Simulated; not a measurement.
# SiAg2S4Ba, r2SCAN: a self-consistent calculation at fixed positions

Program: an electronic-structure code (development build), plane waves with its own PAW datasets. The cell is a known structure type with other elements put in, at an estimated volume. It was generated, and needn't be a real material.

## Input

Lengths are in Å, energies in eV and positions fractional. Keys for the starting density, mixing and convergence are left out.

```yaml
crystal:
  lattice:
    - [-3.372696, 3.372696, 3.960003]
    - [3.372696, -3.372696, 3.960003]
    - [3.372696, 3.372696, -3.960003]
  atoms:
    - { symbol: Si, position: [0.5, 0.5, 0.0] }
    - { symbol: Ag, position: [0.75, 0.25, 0.5] }
    - { symbol: Ag, position: [0.25, 0.75, 0.5] }
    - { symbol: S, position: [0.5323, 0.5323, 0.3766] }
    - { symbol: S, position: [0.4677, 0.8443, 0.0] }
    - { symbol: S, position: [0.1557, 0.1557, 0.6234] }
    - { symbol: S, position: [0.8443, 0.4677, 0.0] }
    - { symbol: Ba, position: [0.0, 0.0, 0.0] }
kpoints:
  mp_grid: { grid: [4, 4, 4], shift: [0.5, 0.5, 0.5] }
magnetization:
  spin_polarized: false
scf:
  occupations: { method: fermi_dirac, width: 0.0561 }
  lower_state_search: "off"
hamiltonian:
  pseudopotentials: { kind: paw }
  xc: r2scan
basis:
  ecutwfc: 500
```

## Result

- Free energy: -25443.1118 eV per cell, -3180.3890 eV per atom (its zero depends on the PAW datasets)
- Energy extrapolated to zero smearing: -25443.1118 eV per cell
- Valence electrons: 76
- k-points at the start of the run: 11
- Spin: not polarised

Electrons near each atom are the smooth valence density's integral over a sphere (radii in Å: Si 1.40, Ag 1.40, S 1.32, Ba 1.40). The spheres may overlap, only waves up to 11 Å⁻¹ are summed, and the values aren't ionic charges.

| Atom | Electrons |
|---|---|
| Si 1 | 3.82 |
| Ag 2 | 18.05 |
| Ag 3 | 18.05 |
| S 4 | 5.47 |
| S 5 | 5.47 |
| S 6 | 5.47 |
| S 7 | 5.47 |
| Ba 8 | 7.34 |

Long-wave Fourier components of the smooth valence density, as its integral over the cell times exp(-iG·r), in electrons:

| h k l | d, Å | Re | Im |
|---|---|---|---|
| 0 1 0 | 5.135 | 0.21 | 0.00 |
| 0 1 -1 | 5.135 | 0.21 | 0.00 |
| 1 0 0 | 5.135 | 0.21 | 0.00 |
| 1 0 -1 | 5.135 | 0.21 | 0.00 |
| 0 0 1 | 4.770 | -21.0 | 0.00 |
| 1 -1 0 | 4.770 | -21.0 | 0.00 |
| 1 1 -1 | 3.960 | -28.5 | 0.00 |
| 1 -1 1 | 3.373 | 23.7 | 0.00 |
| 1 -1 -1 | 3.373 | 23.7 | 0.00 |
| 0 2 -1 | 3.047 | 29.4 | 8.65 |
| 1 1 0 | 3.047 | 29.4 | -8.65 |
| 1 1 -2 | 3.047 | 29.4 | -8.65 |
| 2 0 -1 | 3.047 | 29.4 | 8.65 |
| 0 1 1 | 2.819 | 3.68 | 5.20 |

This state isn't known to be the ground state.
